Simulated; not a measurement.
# Se2Fe2, PBE: a self-consistent calculation at fixed positions

Program: an electronic-structure code (development build), plane waves with its own PAW datasets. The cell is a known structure type with other elements put in, at an estimated volume. It was generated, and needn't be a real material.

## Input

Lengths are in Å, energies in eV and positions fractional. Keys for the starting density, mixing and convergence are left out.

```yaml
crystal:
  lattice:
    - [0.0, 2.811554, 2.811554]
    - [2.811554, 0.0, 2.811554]
    - [5.623108, 5.623108, 0.0]
  atoms:
    - { symbol: Se, position: [0.25, 0.25, 0.125] }
    - { symbol: Fe, position: [0.0, 0.0, 0.0], spin: 2.34, spin_axis: [0.95344, -0.28541, -0.0974] }
    - { symbol: Se, position: [0.25, 0.25, 0.625] }
    - { symbol: Fe, position: [0.0, 0.0, 0.5], spin: 2.34, spin_axis: [-0.71077, -0.68172, 0.1734] }
kpoints:
  mp_grid: { grid: [6, 6, 3], shift: [0.0, 0.0, 0.5] }
magnetization:
  noncollinear: true
  spin_orbit: false
scf:
  occupations: { method: gaussian, width: 0.0815 }
hamiltonian:
  pseudopotentials: { kind: paw }
  xc: pbe
basis:
  ecutwfc: 420
```

## Result

The moments were held by a constraint that the input above leaves out: spin_locking {"lock_directions": true}.

- Free energy: -19899.1646 eV per cell, -4974.7911 eV per atom (its zero depends on the PAW datasets)
- Energy extrapolated to zero smearing: -19899.1494 eV per cell
- Valence electrons: 64
- k-points at the start of the run: 108 (the crystal's symmetry wasn't imposed)
- Spin: spinor wavefunctions
- Total spin moment of the cell: about (0.8, -3.2, 0.2) μB

Electrons near each atom are the smooth valence density's integral over a sphere (radii in Å: Se 1.40, Fe 1.40). The spheres may overlap, only waves up to 11 Å⁻¹ are summed, and the values aren't ionic charges. The spin moments are the program's own, under a smooth weight round each atom that overlaps its neighbours', so an atom can show some of a neighbour's spin and they needn't add up to the total.

| Atom | Electrons | Spin moment (x, y, z), μB |
|---|---|---|
| Se 1 | 15.17 | 0.08, -0.06, 0.00 |
| Fe 2 | 15.40 | 2.73, -0.83, -0.28 |
| Se 3 | 15.17 | -0.04, -0.08, 0.01 |
| Fe 4 | 15.40 | -2.03, -1.97, 0.50 |

Long-wave Fourier components of the smooth valence density, as the integral over the cell of the density times exp(-iG·r), in electrons:

| h k l | d, Å | Re | Im |
|---|---|---|---|
| 0 0 2 | 3.247 | 23.7 | -22.8 |
| 0 1 0 | 3.247 | 23.7 | -22.9 |
| 1 0 0 | 3.247 | 23.7 | -22.9 |
| 1 1 2 | 3.247 | 23.7 | 22.8 |
| 0 1 2 | 2.812 | 1.07 | 0.01 |
| 1 0 2 | 2.812 | 1.07 | 0.01 |
| 1 1 0 | 2.812 | 1.09 | -0.02 |
| 0 1 -2 | 1.988 | 32.2 | -0.01 |
| 1 0 -2 | 1.988 | 32.2 | -0.01 |
| 1 1 4 | 1.988 | 32.2 | 0.00 |
| 1 -1 0 | 1.988 | 32.2 | 0.00 |
| 1 2 2 | 1.988 | 32.2 | 0.00 |
| 2 1 2 | 1.988 | 32.2 | 0.00 |
| 0 1 4 | 1.695 | 14.1 | 12.9 |
